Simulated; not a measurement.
# CsSbAg2S4, PBE: a self-consistent calculation at fixed positions

Program: an electronic-structure code (development build), plane waves with its own PAW datasets. The cell is a known structure type with other elements put in, then strained and with its atoms displaced. It was generated, and needn't be a real material.

## Input

Lengths are in Å, energies in eV and positions fractional. Keys for the starting density, mixing and convergence are left out.

```yaml
crystal:
  lattice:
    - [-3.589598, 4.051548, 3.429419]
    - [3.592663, -4.04851, 3.429008]
    - [3.603684, 4.060877, -3.425821]
  atoms:
    - { symbol: Cs, position: [0.994006, 0.988919, 0.995935] }
    - { symbol: Sb, position: [0.500485, 0.996916, 0.493124] }
    - { symbol: Ag, position: [0.207183, 0.5108, 0.707965] }
    - { symbol: Ag, position: [0.79686, 0.503833, 0.298058] }
    - { symbol: S, position: [0.540895, 0.399975, 0.524181] }
    - { symbol: S, position: [0.869258, 0.006743, 0.469465] }
    - { symbol: S, position: [0.472922, 0.999266, 0.859452] }
    - { symbol: S, position: [0.136234, 0.6193, 0.142749] }
kpoints:
  mp_grid: { grid: [4, 4, 4], shift: [0.5, 0.5, 0.5] }
magnetization:
  spin_polarized: false
scf:
  occupations: { method: cold, width: 0.0171 }
  lower_state_search: "off"
hamiltonian:
  pseudopotentials: { kind: paw }
  xc: pbe
total_charge: 1
basis:
  ecutwfc: 420
```

## Result

- Free energy: -30954.3110 eV per cell, -3869.2889 eV per atom (its zero depends on the PAW datasets)
- Energy extrapolated to zero smearing: -30954.3108 eV per cell
- Valence electrons: 85
- k-points at the start of the run: 32
- Spin: not polarised

Electrons near each atom are the smooth valence density's integral over a sphere (radii in Å: Cs 1.40, Sb 1.40, Ag 1.40, S 1.32). The spheres may overlap, only waves up to 11 Å⁻¹ are summed, and the values aren't ionic charges.

| Atom | Electrons |
|---|---|
| Cs 1 | 6.72 |
| Sb 2 | 13.21 |
| Ag 3 | 17.87 |
| Ag 4 | 17.91 |
| S 5 | 5.25 |
| S 6 | 5.25 |
| S 7 | 5.25 |
| S 8 | 5.29 |

Long-wave Fourier components of the smooth valence density, as its integral over the cell times exp(-iG·r), in electrons:

| h k l | d, Å | Re | Im |
|---|---|---|---|
| 0 0 1 | 5.393 | -18.4 | -0.41 |
| 1 -1 0 | 5.374 | -19.0 | -0.59 |
| 1 0 0 | 5.240 | 0.36 | 0.42 |
| 0 1 -1 | 5.235 | 1.11 | 0.37 |
| 0 1 0 | 4.967 | -12.4 | 2.35 |
| 1 0 -1 | 4.963 | -12.6 | -0.68 |
| 1 -1 1 | 4.056 | -17.0 | -0.29 |
| 1 -1 -1 | 3.598 | 32.2 | 0.57 |
| 1 1 -1 | 3.429 | 30.6 | -0.25 |
| 1 0 1 | 3.146 | 33.4 | -8.90 |
| 0 1 -2 | 3.143 | 32.8 | -9.38 |
| 2 -1 0 | 3.138 | 33.5 | 8.85 |
| 1 -2 1 | 3.137 | 33.3 | -7.41 |
| 0 1 1 | 2.970 | 2.24 | 4.79 |

This state isn't known to be the ground state.
